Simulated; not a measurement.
# CdSbS4Li2, r2SCAN: a self-consistent calculation at fixed positions

Program: an electronic-structure code (development build), plane waves with its own PAW datasets. The cell is a known structure type with other elements put in, at an estimated volume, with no exact symmetry. It was generated, and needn't be a real material.

## Input

Lengths are in Å, energies in eV and positions fractional. Keys for the starting density, mixing and convergence are left out.

```yaml
crystal:
  lattice:
    - [-3.35091242, 3.25481291, 4.13252611]
    - [3.13795659, -3.23839146, 3.93973783]
    - [3.42101779, 3.30849683, -4.1187233]
  atoms:
    - { symbol: Cd, position: [0.00076, 0.991746, 0.996907] }
    - { symbol: Sb, position: [0.498104, 0.496672, 0.998787] }
    - { symbol: S, position: [0.461063, 0.463451, 0.600162] }
    - { symbol: S, position: [0.53071, 0.1372, 0.007136] }
    - { symbol: S, position: [0.856737, 0.86537, 0.399634] }
    - { symbol: S, position: [0.137331, 0.537626, 0.004491] }
    - { symbol: Li, position: [0.75295, 0.252881, 0.503445] }
    - { symbol: Li, position: [0.247235, 0.745803, 0.496107] }
kpoints:
  mp_grid: { grid: [4, 4, 4], shift: [0.0, 0.0, 0.0] }
magnetization:
  spin_polarized: false
scf:
  occupations: { method: fermi_dirac }
  lower_state_search: "off"
hamiltonian:
  pseudopotentials: { kind: paw }
  xc: r2scan
basis:
  ecutwfc: 500
```

## Result

- Free energy: -18805.6310 eV per cell, -2350.7039 eV per atom (its zero depends on the PAW datasets)
- Energy extrapolated to zero smearing: -18805.6011 eV per cell
- Valence electrons: 65
- k-points at the start of the run: 36
- Spin: not polarised

Electrons near each atom are the smooth valence density's integral over a sphere (radii in Å: Cd 1.40, Sb 1.40, S 1.32, Li 1.40). The spheres may overlap, only waves up to 11 Å⁻¹ are summed, and the values aren't ionic charges.

| Atom | Electrons |
|---|---|
| Cd 1 | 18.51 |
| Sb 2 | 13.52 |
| S 3 | 5.38 |
| S 4 | 5.48 |
| S 5 | 5.44 |
| S 6 | 5.40 |
| Li 7 | 2.79 |
| Li 8 | 2.75 |

Long-wave Fourier components of the smooth valence density, as its integral over the cell times exp(-iG·r), in electrons:

| h k l | d, Å | Re | Im |
|---|---|---|---|
| 1 0 -1 | 5.223 | 2.26 | -0.90 |
| 1 0 0 | 5.102 | 2.17 | -0.33 |
| 0 1 -1 | 5.077 | 2.37 | 0.48 |
| 0 1 0 | 4.956 | 2.24 | 0.61 |
| 0 0 1 | 4.687 | 25.3 | 0.07 |
| 1 -1 0 | 4.587 | 25.2 | -0.86 |
| 1 1 -1 | 4.032 | 14.9 | 0.44 |
| 1 -1 1 | 3.281 | 17.7 | -0.70 |
| 1 -1 -1 | 3.275 | 17.6 | -1.70 |
| 1 1 -2 | 3.111 | 25.6 | 9.26 |
| 2 0 -1 | 3.092 | 26.4 | -9.15 |
| 1 1 0 | 3.005 | 25.3 | 9.55 |
| 0 2 -1 | 2.968 | 25.3 | -6.92 |
| 1 0 -2 | 2.818 | 5.80 | -5.35 |

This state isn't known to be the ground state.
